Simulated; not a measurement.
# H3Br3, PBE: a self-consistent calculation at fixed positions

Program: an electronic-structure code (development build), plane waves with its own PAW datasets. The cell is a slab in vacuum. It was generated, and needn't be a real material.

## Input

Lengths are in Å, energies in eV and positions fractional. Keys for the starting density, mixing and convergence are left out.

```yaml
crystal:
  lattice:
    - [3.913462, 0.0, 0.0]
    - [-1.777079, -3.681987, 0.0]
    - [0.0, 0.0, 17.498041]
  atoms:
    - { symbol: H, position: [0.933744, 0.121536, 0.043984] }
    - { symbol: H, position: [0.58778, 0.42597, 0.243992] }
    - { symbol: H, position: [0.273897, 0.787969, 0.430658] }
    - { symbol: Br, position: [0.236971, 0.767024, 0.146724] }
    - { symbol: Br, position: [0.918338, 0.082527, 0.337842] }
    - { symbol: Br, position: [0.58564, 0.437279, 0.533972] }
kpoints:
  mp_grid: { grid: [5, 5, 1], shift: [0.0, 0.5, 0.0] }
magnetization:
  spin_polarized: false
scf:
  occupations: { method: fermi_dirac }
  lower_state_search: "off"
hamiltonian:
  pseudopotentials: { kind: paw }
  xc: pbe
basis:
  ecutwfc: 420
```

## Result

- Free energy: -8389.0416 eV per cell, -1398.1736 eV per atom (its zero depends on the PAW datasets)
- Energy extrapolated to zero smearing: -8388.9570 eV per cell
- Valence electrons: 24
- k-points at the start of the run: 13
- Spin: not polarised

Electrons near each atom are the smooth valence density's integral over a sphere (radii in Å: H 0.66, Br 1.40). The spheres may overlap, only waves up to 11 Å⁻¹ are summed, and the values aren't ionic charges.

| Atom | Electrons |
|---|---|
| H 1 | 0.37 |
| H 2 | 0.34 |
| H 3 | 0.33 |
| Br 4 | 5.74 |
| Br 5 | 5.77 |
| Br 6 | 5.74 |

Long-wave Fourier components of the smooth valence density, as its integral over the cell times exp(-iG·r), in electrons:

| h k l | d, Å | Re | Im |
|---|---|---|---|
| 0 0 1 | 17.498 | -6.06 | -11.4 |
| 0 0 2 | 8.749 | 1.63 | -2.95 |
| 0 0 3 | 5.833 | -3.82 | 0.18 |
| 0 0 4 | 4.375 | -2.80 | -4.62 |
| 0 1 0 | 3.682 | 0.25 | 0.32 |
| 0 1 1 | 3.603 | 3.66 | 0.24 |
| 0 1 -1 | 3.603 | 0.63 | 7.12 |
| 1 0 0 | 3.524 | 0.30 | 0.04 |
| 0 0 5 | 3.500 | -2.99 | 8.34 |
| 1 0 1 | 3.455 | 0.55 | -7.17 |
| 1 0 -1 | 3.455 | 3.61 | -0.94 |
| 0 1 2 | 3.394 | 0.21 | 2.39 |
| 0 1 -2 | 3.394 | -7.01 | -4.58 |
| 1 -1 0 | 3.385 | 0.45 | -0.45 |

This state isn't known to be the ground state.
